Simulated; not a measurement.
# Yb2K3TeO5, r2SCAN +U: a self-consistent calculation at fixed positions

Program: an electronic-structure code (development build), plane waves with its own PAW datasets. The cell is a known structure type with other elements put in, at an estimated volume. It was generated, and needn't be a real material.

## Input

Lengths are in Å, energies in eV and positions fractional. Keys for the starting density, mixing and convergence are left out.

```yaml
crystal:
  lattice:
    - [4.317585, 0.0, 0.0]
    - [0.0, 4.317585, 0.0]
    - [0.0, 0.0, 11.641195]
  atoms:
    - { symbol: Yb, position: [0.5, 0.5, 0.17758] }
    - { symbol: Yb, position: [0.5, 0.5, 0.82242] }
    - { symbol: K, position: [0.0, 0.0, 0.0] }
    - { symbol: K, position: [0.0, 0.0, 0.33754] }
    - { symbol: K, position: [0.0, 0.0, 0.66246] }
    - { symbol: Te, position: [0.5, 0.5, 0.5] }
    - { symbol: O, position: [0.0, 0.5, 0.2001] }
    - { symbol: O, position: [0.5, 0.0, 0.2001] }
    - { symbol: O, position: [0.0, 0.5, 0.7999] }
    - { symbol: O, position: [0.5, 0.0, 0.7999] }
    - { symbol: O, position: [0.5, 0.5, 0.0] }
kpoints:
  mp_grid: { grid: [4, 4, 2], shift: [0.0, 0.0, 0.0] }
magnetization:
  spin_polarized: false
scf:
  occupations: { method: fermi_dirac }
hamiltonian:
  pseudopotentials: { kind: paw }
  xc: r2scan
  hubbard:
    projectors: all-electron-ortho-atomic
    sites: [{ species: Yb, l: f, u_eff: 6.14 }]
total_charge: -2
basis:
  ecutwfc: 500
```

## Result

- Free energy: -42068.5215 eV per cell, -3824.4110 eV per atom (its zero depends on the PAW datasets)
- Energy extrapolated to zero smearing: -42068.3797 eV per cell
- Valence electrons: 123
- k-points at the start of the run: 20 (the crystal's symmetry wasn't imposed)
- Spin: not polarised

Electrons near each atom are the smooth valence density's integral over a sphere (radii in Å: Yb 1.40, K 1.40, Te 1.40, O 0.95). The spheres may overlap, only waves up to 11 Å⁻¹ are summed, and the values aren't ionic charges.

| Atom | Electrons |
|---|---|
| Yb 1 | 22.49 |
| Yb 2 | 22.49 |
| K 3 | 7.86 |
| K 4 | 7.94 |
| K 5 | 7.94 |
| Te 6 | 14.23 |
| O 7 | 5.68 |
| O 8 | 5.68 |
| O 9 | 5.68 |
| O 10 | 5.68 |
| O 11 | 5.75 |

Eigenvalues of the Hubbard occupation matrices (for one spin):

- Yb 1 4f: 0.67 0.99 1.00 1.00 1.00 1.00 1.00
- Yb 2 4f: 0.67 0.99 1.00 1.00 1.00 1.00 1.00

Long-wave Fourier components of the smooth valence density, as its integral over the cell times exp(-iG·r), in electrons:

| h k l | d, Å | Re | Im |
|---|---|---|---|
| 0 0 1 | 11.641 | 17.9 | 0.00 |
| 0 0 2 | 5.821 | -24.5 | 0.00 |
| 0 1 0 | 4.318 | -36.9 | 0.00 |
| 1 0 0 | 4.318 | -36.9 | 0.00 |
| 0 1 1 | 4.048 | -10.5 | 0.00 |
| 0 1 -1 | 4.048 | -10.5 | 0.00 |
| 1 0 1 | 4.048 | -10.5 | 0.00 |
| 1 0 -1 | 4.048 | -10.5 | 0.00 |
| 0 0 3 | 3.880 | -41.3 | 0.00 |
| 0 1 2 | 3.468 | 6.56 | 0.00 |
| 0 1 -2 | 3.468 | 6.56 | 0.00 |
| 1 0 2 | 3.468 | 6.56 | 0.00 |
| 1 0 -2 | 3.468 | 6.56 | 0.00 |
| 1 1 0 | 3.053 | 44.1 | 0.00 |

This state isn't known to be the ground state.
